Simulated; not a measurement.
# Pt2Si2Eu, PBE: a self-consistent calculation at fixed positions

Program: an electronic-structure code (development build), plane waves with its own PAW datasets. The cell is a known structure type with other elements put in, then strained and with its atoms displaced. It was generated, and needn't be a real material.

## Input

Lengths are in Å, energies in eV and positions fractional. Keys for the starting density, mixing and convergence are left out.

```yaml
crystal:
  lattice:
    - [0.081263, 4.418048, -0.030223]
    - [4.107359, 0.081263, 0.124519]
    - [1.945306, 2.285821, -5.154817]
  atoms:
    - { symbol: Pt, position: [0.757801, 0.275421, 0.501143] }
    - { symbol: Pt, position: [0.275725, 0.748093, 0.50681] }
    - { symbol: Si, position: [0.394928, 0.399508, 0.268393] }
    - { symbol: Si, position: [0.633098, 0.641464, 0.738655] }
    - { symbol: Eu, position: [0.062048, 0.988135, 0.993118] }
kpoints:
  mp_grid: { grid: [5, 5, 4], shift: [0.0, 0.0, 0.5] }
magnetization:
  spin_polarized: false
scf:
  occupations: { method: fermi_dirac }
  lower_state_search: "off"
hamiltonian:
  pseudopotentials: { kind: paw }
  xc: pbe
basis:
  ecutwfc: 420
```

## Result

- Free energy: -35081.6843 eV per cell, -7016.3369 eV per atom (its zero depends on the PAW datasets)
- Energy extrapolated to zero smearing: -35081.2372 eV per cell
- Valence electrons: 61
- k-points at the start of the run: 50
- Spin: not polarised

Electrons near each atom are the smooth valence density's integral over a sphere (radii in Å: Pt 1.40, Si 1.40, Eu 1.40). The spheres may overlap, only waves up to 11 Å⁻¹ are summed, and the values aren't ionic charges.

| Atom | Electrons |
|---|---|
| Pt 1 | 17.20 |
| Pt 2 | 17.23 |
| Si 3 | 3.73 |
| Si 4 | 3.73 |
| Eu 5 | 14.71 |

Long-wave Fourier components of the smooth valence density, as its integral over the cell times exp(-iG·r), in electrons:

| h k l | d, Å | Re | Im |
|---|---|---|---|
| 0 0 1 | 5.195 | -17.0 | 1.36 |
| 1 0 1 | 4.086 | 10.9 | -4.13 |
| 1 0 0 | 4.041 | 6.65 | -4.18 |
| 0 1 0 | 3.893 | 6.70 | 1.42 |
| 0 1 1 | 3.739 | 11.0 | 1.52 |
| 1 1 1 | 3.064 | -10.1 | 1.33 |
| 1 -1 0 | 2.948 | -10.8 | -3.46 |
| 1 0 2 | 2.746 | 7.97 | -2.55 |
| 0 1 -1 | 2.727 | 11.9 | 0.06 |
| 1 0 -1 | 2.705 | 9.75 | -3.79 |
| 1 1 0 | 2.679 | 27.3 | -6.12 |
| 1 -1 1 | 2.624 | 26.1 | -4.49 |
| 1 1 2 | 2.601 | 26.0 | -6.02 |
| 0 0 2 | 2.597 | 25.5 | -0.14 |

This state isn't known to be the ground state.
